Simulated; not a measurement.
# La2Rb2O4Sm2, PBE: a self-consistent calculation at fixed positions

Program: an electronic-structure code (development build), plane waves with its own PAW datasets. The cell is a stack of two films. It was generated, and needn't be a real material.

## Input

Lengths are in Å, energies in eV and positions fractional. Keys for the starting density, mixing and convergence are left out.

```yaml
crystal:
  lattice:
    - [3.67708, 0.062352, -0.001491]
    - [-1.892538, -3.191466, 0.029653]
    - [-0.00828, -0.185421, 20.32976]
  atoms:
    - { symbol: La, position: [0.083797, 0.979044, 0.113786] }
    - { symbol: La, position: [0.436158, 0.744978, 0.444414] }
    - { symbol: Rb, position: [0.757424, 0.259874, 0.277023] }
    - { symbol: Rb, position: [0.064301, 0.939177, 0.623468] }
    - { symbol: O, position: [0.405483, 0.575355, 0.162348] }
    - { symbol: O, position: [0.760316, 0.363984, 0.501281] }
    - { symbol: O, position: [0.794262, 0.297472, 0.060059] }
    - { symbol: O, position: [0.193396, 0.027521, 0.384511] }
    - { symbol: Sm, position: [0.351219, 0.488165, 0.77975] }
    - { symbol: Sm, position: [0.083479, 0.869895, 0.917024] }
kpoints:
  mp_grid: { grid: [6, 6, 1], shift: [0.0, 0.0, 0.5] }
magnetization:
  spin_polarized: false
scf:
  occupations: { method: fermi_dirac }
  lower_state_search: "off"
hamiltonian:
  pseudopotentials: { kind: paw }
  xc: pbe
basis:
  ecutwfc: 420
```

## Result

- Free energy: -37792.5023 eV per cell, -3779.2502 eV per atom (its zero depends on the PAW datasets)
- Energy extrapolated to zero smearing: -37791.7000 eV per cell
- Valence electrons: 96
- k-points at the start of the run: 20
- Spin: not polarised

Electrons near each atom are the smooth valence density's integral over a sphere (radii in Å: La 1.40, Rb 1.40, O 0.95, Sm 1.40). The spheres may overlap, only waves up to 11 Å⁻¹ are summed, and the values aren't ionic charges.

| Atom | Electrons |
|---|---|
| La 1 | 8.54 |
| La 2 | 8.51 |
| Rb 3 | 7.49 |
| Rb 4 | 7.49 |
| O 5 | 5.71 |
| O 6 | 5.64 |
| O 7 | 5.62 |
| O 8 | 5.69 |
| Sm 9 | 13.74 |
| Sm 10 | 13.68 |

Long-wave Fourier components of the smooth valence density, as its integral over the cell times exp(-iG·r), in electrons:

| h k l | d, Å | Re | Im |
|---|---|---|---|
| 0 0 1 | 20.327 | 5.07 | -1.15 |
| 0 0 2 | 10.164 | 3.28 | 5.91 |
| 0 0 3 | 6.776 | -13.7 | -11.5 |
| 0 0 4 | 5.082 | -7.24 | 3.24 |
| 0 0 5 | 4.065 | -5.60 | 3.72 |
| 0 0 6 | 3.388 | -16.1 | 18.2 |
| 1 -1 0 | 3.225 | 4.79 | -6.75 |
| 1 -1 -1 | 3.190 | 4.19 | -11.9 |
| 1 -1 1 | 3.180 | 4.63 | 7.80 |
| 0 1 0 | 3.159 | 1.19 | 1.32 |
| 1 0 0 | 3.131 | 5.72 | -10.7 |
| 0 1 1 | 3.130 | -6.19 | -1.83 |
| 0 1 -1 | 3.112 | 6.77 | 6.98 |
| 1 0 1 | 3.099 | 16.1 | -1.46 |

This state isn't known to be the ground state.
